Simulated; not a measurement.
# Se2MoAg, r2SCAN: a self-consistent calculation at fixed positions

Program: an electronic-structure code (development build), plane waves with its own PAW datasets. The cell is a known structure type with other elements put in, at an estimated volume. It was generated, and needn't be a real material.

## Input

Lengths are in Å, energies in eV and positions fractional. Keys for the starting density, mixing and convergence are left out.

```yaml
crystal:
  lattice:
    - [3.7558888, 0.0, 0.0]
    - [-1.8779444, 3.25269515, 0.0]
    - [-1.8779444, 1.08423205, 7.19768093]
  atoms:
    - { symbol: Se, position: [0.14, 0.86, 0.42] }
    - { symbol: Mo, position: [0.73, 0.27, 0.19] }
    - { symbol: Ag, position: [0.27, 0.73, 0.81] }
    - { symbol: Se, position: [0.0, 0.0, 0.0] }
kpoints:
  mp_grid: { grid: [6, 6, 3], shift: [0.0, 0.0, 0.0] }
magnetization:
  spin_polarized: false
scf:
  occupations: { method: fermi_dirac, width: 0.0213 }
  lower_state_search: "off"
hamiltonian:
  pseudopotentials: { kind: paw }
  xc: r2scan
basis:
  ecutwfc: 500
```

## Result

- Free energy: -23527.4362 eV per cell, -5881.8590 eV per atom (its zero depends on the PAW datasets)
- Energy extrapolated to zero smearing: -23527.4332 eV per cell
- Valence electrons: 65
- k-points at the start of the run: 34
- Spin: not polarised

Electrons near each atom are the smooth valence density's integral over a sphere (radii in Å: Se 1.40, Mo 1.40, Ag 1.40). The spheres may overlap, only waves up to 11 Å⁻¹ are summed, and the values aren't ionic charges.

| Atom | Electrons |
|---|---|
| Se 1 | 15.03 |
| Mo 2 | 12.53 |
| Ag 3 | 18.08 |
| Se 4 | 15.48 |

Long-wave Fourier components of the smooth valence density, as its integral over the cell times exp(-iG·r), in electrons:

| h k l | d, Å | Re | Im |
|---|---|---|---|
| 0 0 1 | 7.198 | 12.8 | -2.40 |
| 0 0 2 | 3.599 | 1.65 | 13.7 |
| 1 0 0 | 3.216 | 15.9 | -13.7 |
| 0 1 0 | 3.216 | 15.9 | 13.7 |
| 1 -1 -1 | 3.216 | 15.9 | 13.7 |
| 1 0 -1 | 3.114 | -11.2 | 9.68 |
| 0 1 1 | 3.114 | -11.2 | -9.68 |
| 1 -1 0 | 3.114 | -11.2 | -9.68 |
| 0 1 -1 | 2.786 | 17.4 | -1.45 |
| 1 0 1 | 2.786 | 17.4 | 1.45 |
| 1 -1 -2 | 2.786 | 17.4 | -1.45 |
| 0 1 2 | 2.598 | -3.69 | 5.41 |
| 1 0 -2 | 2.598 | -3.69 | -5.41 |
| 1 -1 1 | 2.598 | -3.69 | 5.41 |

This state isn't known to be the ground state.
